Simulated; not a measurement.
# CoFe, PBE: a self-consistent calculation at fixed positions

Program: an electronic-structure code (development build), plane waves with its own PAW datasets. The cell is a known structure type with other elements put in, at an estimated volume. It was generated, and needn't be a real material.

## Input

Lengths are in Å, energies in eV and positions fractional. Keys for the starting density, mixing and convergence are left out.

```yaml
crystal:
  lattice:
    - [2.91350636, 0.0, 0.0]
    - [0.0, 2.91350636, 0.0]
    - [0.0, 0.0, 2.91350636]
  atoms:
    - { symbol: Co, position: [0.0, 0.0, 0.0], spin: 2.16, spin_axis: [0.82951, -0.25394, 0.49742] }
    - { symbol: Fe, position: [0.5, 0.5, 0.5], spin: 2.88, spin_axis: [0.45794, 0.67043, 0.5838] }
kpoints:
  mp_grid: { grid: [6, 6, 6], shift: [0.5, 0.5, 0.5] }
magnetization:
  noncollinear: true
  spin_orbit: false
scf:
  occupations: { method: fermi_dirac }
hamiltonian:
  pseudopotentials: { kind: paw }
  xc: pbe
basis:
  ecutwfc: 420
```

## Result

The moments were held by a constraint that the input above leaves out: spin_locking {"lock_directions": true}.

- Free energy: -9606.4020 eV per cell, -4803.2010 eV per atom (its zero depends on the PAW datasets)
- Energy extrapolated to zero smearing: -9606.3664 eV per cell
- Valence electrons: 33
- k-points at the start of the run: 10
- Spin: spinor wavefunctions
- Total spin moment of the cell: about (2.6, 1.5, 2.4) μB

Electrons near each atom are the smooth valence density's integral over a sphere (radii in Å: Co 1.39, Fe 1.40). The spheres may overlap, only waves up to 11 Å⁻¹ are summed, and the values aren't ionic charges. The spin moments are the program's own, under a smooth weight round each atom that overlaps its neighbours', so an atom can show some of a neighbour's spin and they needn't add up to the total.

| Atom | Electrons | Spin moment (x, y, z), μB |
|---|---|---|
| Co 1 | 16.83 | 1.35, -0.38, 0.82 |
| Fe 2 | 15.83 | 1.23, 1.79, 1.57 |

Long-wave Fourier components of the smooth valence density, as its integral over the cell times exp(-iG·r), in electrons:

| h k l | d, Å | Re | Im |
|---|---|---|---|
| 0 0 1 | 2.913 | 1.18 | 0.00 |
| 0 1 0 | 2.913 | 1.18 | 0.00 |
| 1 0 0 | 2.913 | 1.18 | 0.00 |
| 0 1 1 | 2.060 | 18.3 | 0.00 |
| 0 1 -1 | 2.060 | 18.3 | 0.00 |
| 1 0 1 | 2.060 | 18.3 | 0.00 |
| 1 0 -1 | 2.060 | 18.3 | 0.00 |
| 1 1 0 | 2.060 | 18.3 | 0.00 |
| 1 -1 0 | 2.060 | 18.3 | 0.00 |
| 1 1 1 | 1.682 | 1.15 | 0.00 |
| 1 1 -1 | 1.682 | 1.15 | 0.00 |
| 1 -1 1 | 1.682 | 1.15 | 0.00 |
| 1 -1 -1 | 1.682 | 1.15 | 0.00 |
| 0 0 2 | 1.457 | 12.5 | 0.00 |
